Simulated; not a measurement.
# YNaS2, r2SCAN: a self-consistent calculation at fixed positions

Program: an electronic-structure code (development build), plane waves with its own PAW datasets. The cell is a known structure type with other elements put in, at an estimated volume, with no exact symmetry. It was generated, and needn't be a real material.

## Input

Lengths are in Å, energies in eV and positions fractional. Keys for the starting density, mixing and convergence are left out.

```yaml
crystal:
  lattice:
    - [3.76283396, 0.00526657, -0.00139409]
    - [-1.87685584, 3.26758558, 0.00894173]
    - [-1.88222699, 1.1033591, 6.36267261]
  atoms:
    - { symbol: "Y", position: [0.482609, 0.465, 0.488186] }
    - { symbol: Na, position: [0.0152, 0.983585, 0.982232] }
    - { symbol: S, position: [0.229723, 0.721135, 0.727624] }
    - { symbol: S, position: [0.769486, 0.221563, 0.283671] }
kpoints:
  mp_grid: { grid: [6, 6, 3], shift: [0.5, 0.5, 0.5] }
magnetization:
  spin_polarized: false
scf:
  occupations: { method: fermi_dirac }
  lower_state_search: "off"
hamiltonian:
  pseudopotentials: { kind: paw }
  xc: r2scan
basis:
  ecutwfc: 500
```

## Result

- Free energy: -7167.8766 eV per cell, -1791.9692 eV per atom (its zero depends on the PAW datasets)
- Energy extrapolated to zero smearing: -7167.8766 eV per cell
- Valence electrons: 32
- k-points at the start of the run: 54
- Spin: not polarised

Electrons near each atom are the smooth valence density's integral over a sphere (radii in Å: Y 1.40, Na 1.40, S 1.32). The spheres may overlap, only waves up to 11 Å⁻¹ are summed, and the values aren't ionic charges.

| Atom | Electrons |
|---|---|
| Y 1 | 9.10 |
| Na 2 | 8.36 |
| S 3 | 5.55 |
| S 4 | 5.62 |

Long-wave Fourier components of the smooth valence density, as the integral over the cell of the density times exp(-iG·r), in electrons:

| h k l | d, Å | Re | Im |
|---|---|---|---|
| 0 0 1 | 6.359 | -2.58 | 0.35 |
| 0 1 0 | 3.220 | 1.29 | -0.54 |
| 1 0 0 | 3.220 | 1.98 | -1.27 |
| 1 -1 -1 | 3.213 | 1.30 | -1.10 |
| 0 0 2 | 3.180 | 6.62 | 2.77 |
| 0 1 1 | 3.098 | 6.20 | 2.22 |
| 1 0 -1 | 3.088 | 6.31 | -1.42 |
| 1 -1 0 | 3.080 | 6.42 | -0.93 |
| 1 0 1 | 2.697 | 15.1 | 0.79 |
| 1 -1 -2 | 2.694 | 14.5 | -4.23 |
| 0 1 -1 | 2.691 | 15.2 | 1.55 |
| 0 1 2 | 2.489 | 3.23 | 0.61 |
| 1 0 -2 | 2.479 | 2.54 | -1.70 |
| 1 -1 1 | 2.474 | 3.05 | -0.61 |

This state isn't known to be the ground state.
